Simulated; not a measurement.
# Te2F2Rb2, r2SCAN: a self-consistent calculation at fixed positions

Program: an electronic-structure code (development build), plane waves with its own PAW datasets. The cell is a known structure type with other elements put in, then strained and with its atoms displaced. It was generated, and needn't be a real material.

## Input

Lengths are in Å, energies in eV and positions fractional. Keys for the starting density, mixing and convergence are left out.

```yaml
crystal:
  lattice:
    - [5.671555, -0.025307, -0.024251]
    - [-0.021649, 4.839824, 0.026263]
    - [-0.029435, 0.037263, 6.989264]
  atoms:
    - { symbol: Te, position: [0.239341, 0.004623, 0.295777] }
    - { symbol: Te, position: [0.759383, 0.980371, 0.697036] }
    - { symbol: F, position: [0.994291, 0.997435, 0.023039] }
    - { symbol: F, position: [0.506266, 0.011657, 0.999614] }
    - { symbol: Rb, position: [0.247941, 0.511714, 0.695594] }
    - { symbol: Rb, position: [0.747551, 0.472254, 0.285406] }
kpoints:
  mp_grid: { grid: [3, 4, 3], shift: [0.5, 0.0, 0.0] }
magnetization:
  spin_polarized: false
scf:
  occupations: { method: gaussian, width: 0.1172 }
  lower_state_search: "off"
hamiltonian:
  pseudopotentials: { kind: paw }
  xc: r2scan
basis:
  ecutwfc: 500
```

## Result

- Free energy: -22166.6953 eV per cell, -3694.4492 eV per atom (its zero depends on the PAW datasets)
- Energy extrapolated to zero smearing: -22166.6941 eV per cell
- Valence electrons: 64
- k-points at the start of the run: 19
- Spin: not polarised

Electrons near each atom are the smooth valence density's integral over a sphere (radii in Å: Te 1.40, F 0.96, Rb 1.40). The spheres may overlap, only waves up to 11 Å⁻¹ are summed, and the values aren't ionic charges.

| Atom | Electrons |
|---|---|
| Te 1 | 13.86 |
| Te 2 | 13.89 |
| F 3 | 6.62 |
| F 4 | 6.61 |
| Rb 5 | 7.46 |
| Rb 6 | 7.46 |

Long-wave Fourier components of the smooth valence density, as its integral over the cell times exp(-iG·r), in electrons:

| h k l | d, Å | Re | Im |
|---|---|---|---|
| 0 0 1 | 6.989 | 0.56 | -1.35 |
| 1 0 0 | 5.671 | 1.65 | 0.58 |
| 0 1 0 | 4.840 | 25.5 | 0.18 |
| 1 0 -1 | 4.422 | 11.0 | 1.46 |
| 1 0 1 | 4.386 | -12.2 | -0.21 |
| 0 1 1 | 3.999 | 5.40 | -1.60 |
| 0 1 -1 | 3.959 | 11.3 | 0.29 |
| 1 -1 0 | 3.697 | 1.71 | -0.13 |
| 1 1 0 | 3.665 | 1.02 | 1.09 |
| 0 0 2 | 3.494 | -13.9 | -3.44 |
| 1 -1 -1 | 3.287 | 26.9 | -1.37 |
| 1 -1 1 | 3.250 | -27.9 | -0.72 |
| 1 1 1 | 3.249 | -27.6 | -2.39 |
| 1 1 -1 | 3.242 | 27.1 | 2.32 |

This state isn't known to be the ground state.
